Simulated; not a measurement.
# Cs4F10Te2, PBE: a self-consistent calculation at fixed positions

Program: an electronic-structure code (development build), plane waves with its own PAW datasets. The cell is a known structure type with other elements put in, then strained and with its atoms displaced. It was generated, and needn't be a real material.

## Input

Lengths are in Å, energies in eV and positions fractional. Keys for the starting density, mixing and convergence are left out.

```yaml
crystal:
  lattice:
    - [6.706041, -0.115835, 0.009163]
    - [3.479672, -7.458398, -0.040579]
    - [-0.009814, -0.044239, -7.290557]
  atoms:
    - { symbol: Cs, position: [0.563505, 0.874122, 0.746063] }
    - { symbol: Cs, position: [0.426591, 0.131076, 0.252372] }
    - { symbol: F, position: [0.104268, 0.226677, 0.949186] }
    - { symbol: F, position: [0.891874, 0.781104, 0.442191] }
    - { symbol: F, position: [0.335602, 0.781115, 0.053362] }
    - { symbol: F, position: [0.670547, 0.215599, 0.547118] }
    - { symbol: F, position: [0.898245, 0.778923, 0.065922] }
    - { symbol: F, position: [0.109547, 0.209301, 0.550335] }
    - { symbol: F, position: [0.676342, 0.218847, 0.962107] }
    - { symbol: F, position: [0.310852, 0.78878, 0.453005] }
    - { symbol: Cs, position: [0.225378, 0.510341, 0.748016] }
    - { symbol: Cs, position: [0.755124, 0.483241, 0.247463] }
    - { symbol: F, position: [0.752913, 0.467417, 0.755588] }
    - { symbol: F, position: [0.219862, 0.558609, 0.239324] }
    - { symbol: Te, position: [0.896738, 0.206995, 0.756479] }
    - { symbol: Te, position: [0.121304, 0.769692, 0.253868] }
kpoints:
  mp_grid: { grid: [3, 3, 3], shift: [0.5, 0.5, 0.5] }
magnetization:
  spin_polarized: false
scf:
  occupations: { method: fermi_dirac }
  lower_state_search: "off"
hamiltonian:
  pseudopotentials: { kind: paw }
  xc: pbe
basis:
  ecutwfc: 420
```

## Result

- Free energy: -44729.4718 eV per cell, -2795.5920 eV per atom (its zero depends on the PAW datasets)
- Energy extrapolated to zero smearing: -44729.3653 eV per cell
- Valence electrons: 138
- k-points at the start of the run: 14
- Spin: not polarised

Electrons near each atom are the smooth valence density's integral over a sphere (radii in Å: Cs 1.40, F 0.96, Te 1.40). The spheres may overlap, only waves up to 11 Å⁻¹ are summed, and the values aren't ionic charges.

| Atom | Electrons |
|---|---|
| Cs 1 | 6.70 |
| Cs 2 | 6.70 |
| F 3 | 6.72 |
| F 4 | 6.71 |
| F 5 | 6.70 |
| F 6 | 6.69 |
| F 7 | 6.73 |
| F 8 | 6.70 |
| F 9 | 6.70 |
| F 10 | 6.73 |
| Cs 11 | 6.69 |
| Cs 12 | 6.69 |
| F 13 | 6.76 |
| F 14 | 7.07 |
| Te 15 | 14.34 |
| Te 16 | 15.74 |

Long-wave Fourier components of the smooth valence density, as its integral over the cell times exp(-iG·r), in electrons:

| h k l | d, Å | Re | Im |
|---|---|---|---|
| 0 1 0 | 7.397 | -0.53 | 0.91 |
| 0 0 1 | 7.290 | 0.54 | -1.19 |
| 1 1 0 | 6.186 | 19.9 | 0.07 |
| 1 0 0 | 6.028 | 20.0 | -1.33 |
| 0 1 1 | 5.224 | 33.1 | 0.20 |
| 0 1 -1 | 5.161 | -36.8 | -2.31 |
| 1 1 1 | 4.722 | 24.0 | -1.41 |
| 1 1 -1 | 4.711 | -23.8 | -0.44 |
| 1 0 -1 | 4.663 | 23.0 | 1.06 |
| 1 0 1 | 4.628 | -23.0 | 0.95 |
| 1 2 0 | 4.039 | -24.1 | -0.56 |
| 1 -1 0 | 3.909 | -24.6 | -0.48 |
| 0 2 0 | 3.698 | -45.5 | -3.95 |
| 0 0 2 | 3.645 | -11.5 | -0.73 |

This state isn't known to be the ground state.
